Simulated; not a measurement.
# AsZr, a composed functional: a self-consistent calculation at fixed positions

Program: an electronic-structure code (development build), plane waves with its own PAW datasets. The cell is a known structure type with other elements put in, at an estimated volume. It was generated, and needn't be a real material.

## Input

Lengths are in Å, energies in eV and positions fractional. Keys for the starting density, mixing and convergence are left out.

```yaml
crystal:
  lattice:
    - [0.0, 2.744764, 2.744764]
    - [2.744764, 0.0, 2.744764]
    - [2.744764, 2.744764, 0.0]
  atoms:
    - { symbol: As, position: [0.0, 0.0, 0.0] }
    - { symbol: Zr, position: [0.5, 0.5, 0.5] }
kpoints:
  mp_grid: { grid: [6, 6, 6], shift: [0.0, 0.0, 0.0] }
magnetization:
  spin_polarized: false
scf:
  occupations: { method: fermi_dirac }
  lower_state_search: "off"
hamiltonian:
  pseudopotentials: { kind: paw }
  xc:
    exchange: { pbe: { weight: 1.0, kappa: 1.187, mu: 0.1984 } }
    correlation: { pbe: { weight: 1.0, beta: 0.0689 } }
basis:
  ecutwfc: 420
```

## Result

- Free energy: -9023.9158 eV per cell, -4511.9579 eV per atom (its zero depends on the PAW datasets)
- Energy extrapolated to zero smearing: -9023.8937 eV per cell
- Valence electrons: 27
- k-points at the start of the run: 16
- Spin: not polarised

Electrons near each atom are the smooth valence density's integral over a sphere (radii in Å: As 1.40, Zr 1.40). The spheres may overlap, only waves up to 11 Å⁻¹ are summed, and the values aren't ionic charges.

| Atom | Electrons |
|---|---|
| As 1 | 14.39 |
| Zr 2 | 10.00 |

Long-wave Fourier components of the smooth valence density, as the integral over the cell of the density times exp(-iG·r), in electrons:

| h k l | d, Å | Re | Im |
|---|---|---|---|
| 0 0 1 | 3.169 | 4.21 | 0.00 |
| 0 1 0 | 3.169 | 4.21 | 0.00 |
| 1 0 0 | 3.169 | 4.21 | 0.00 |
| 1 1 1 | 3.169 | 4.21 | 0.00 |
| 0 1 1 | 2.745 | 14.7 | 0.00 |
| 1 0 1 | 2.745 | 14.7 | 0.00 |
| 1 1 0 | 2.745 | 14.7 | 0.00 |
| 0 1 -1 | 1.941 | 9.87 | 0.00 |
| 1 0 -1 | 1.941 | 9.87 | 0.00 |
| 1 1 2 | 1.941 | 9.87 | 0.00 |
| 1 2 1 | 1.941 | 9.87 | 0.00 |
| 1 -1 0 | 1.941 | 9.87 | 0.00 |
| 2 1 1 | 1.941 | 9.87 | 0.00 |
| 0 1 2 | 1.655 | 3.71 | 0.00 |

This state isn't known to be the ground state.
